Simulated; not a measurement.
# F6KTl2Mo, r2SCAN: a self-consistent calculation at fixed positions

Program: an electronic-structure code (development build), plane waves with its own PAW datasets. The cell is strained, with displaced atoms. It was generated, and needn't be a real material.

## Input

Lengths are in Å, energies in eV and positions fractional. Keys for the starting density, mixing and convergence are left out.

```yaml
crystal:
  lattice:
    - [-0.020381, 4.326103, 4.326489]
    - [4.280433, -0.019019, 4.325127]
    - [4.301838, 4.346145, -0.040423]
  atoms:
    - { symbol: F, position: [0.764071, 0.226256, 0.203694] }
    - { symbol: F, position: [0.245232, 0.80718, 0.251575] }
    - { symbol: F, position: [0.193512, 0.82023, 0.706128] }
    - { symbol: F, position: [0.787847, 0.162762, 0.74601] }
    - { symbol: F, position: [0.205054, 0.233117, 0.835623] }
    - { symbol: F, position: [0.797493, 0.787215, 0.197472] }
    - { symbol: K, position: [0.513599, 0.4739, 0.523279] }
    - { symbol: Tl, position: [0.281751, 0.202945, 0.267874] }
    - { symbol: Tl, position: [0.726683, 0.733231, 0.764403] }
    - { symbol: Mo, position: [0.987176, 0.010815, 0.01709], spin: 2.0 }
kpoints:
  mp_grid: { grid: [4, 4, 4], shift: [0.0, 0.0, 0.5] }
magnetization:
  spin_polarized: true
scf:
  occupations: { method: fermi_dirac }
hamiltonian:
  pseudopotentials: { kind: paw }
  xc: r2scan
basis:
  ecutwfc: 500
```

## Result

- Free energy: -34290.0120 eV per cell, -3429.0012 eV per atom (its zero depends on the PAW datasets)
- Energy extrapolated to zero smearing: -34290.0083 eV per cell
- Valence electrons: 91
- k-points at the start of the run: 32
- Spin: collinear
- Total spin moment of the cell: about 3.0 μB

Electrons near each atom are the smooth valence density's integral over a sphere (radii in Å: F 0.96, K 1.40, Tl 1.40, Mo 1.40). The spheres may overlap, only waves up to 11 Å⁻¹ are summed, and the values aren't ionic charges. The spin moments are the program's own, from other spheres that don't overlap.

| Atom | Electrons | Spin moment, μB |
|---|---|---|
| F 1 | 6.91 | 0.09 |
| F 2 | 6.73 | 0.03 |
| F 3 | 6.74 | 0.02 |
| F 4 | 6.76 | 0.02 |
| F 5 | 6.80 | 0.06 |
| F 6 | 6.85 | 0.08 |
| K 7 | 8.06 | 0.00 |
| Tl 8 | 11.14 | 0.00 |
| Tl 9 | 11.10 | 0.01 |
| Mo 10 | 13.77 | 1.16 |

Long-wave Fourier components of the smooth valence density, as its integral over the cell times exp(-iG·r), in electrons:

| h k l | d, Å | Re | Im |
|---|---|---|---|
| 0 0 1 | 5.032 | 8.88 | -0.55 |
| 1 0 0 | 5.002 | 8.62 | 1.55 |
| 0 1 0 | 4.999 | 17.3 | -1.62 |
| 1 1 1 | 4.970 | 2.55 | -0.09 |
| 1 1 0 | 4.346 | 11.8 | -1.99 |
| 1 0 1 | 4.346 | 9.60 | 5.34 |
| 0 1 1 | 4.301 | 9.45 | -5.94 |
| 0 1 -1 | 3.087 | 16.8 | 0.30 |
| 1 0 -1 | 3.072 | 18.8 | 2.36 |
| 2 1 1 | 3.059 | 15.5 | 7.14 |
| 1 1 2 | 3.057 | 16.7 | -11.8 |
| 1 -1 0 | 3.057 | 18.6 | -3.39 |
| 1 2 1 | 3.042 | 13.3 | 5.03 |
| 1 1 -1 | 2.632 | -4.21 | -0.55 |

This state isn't known to be the ground state.
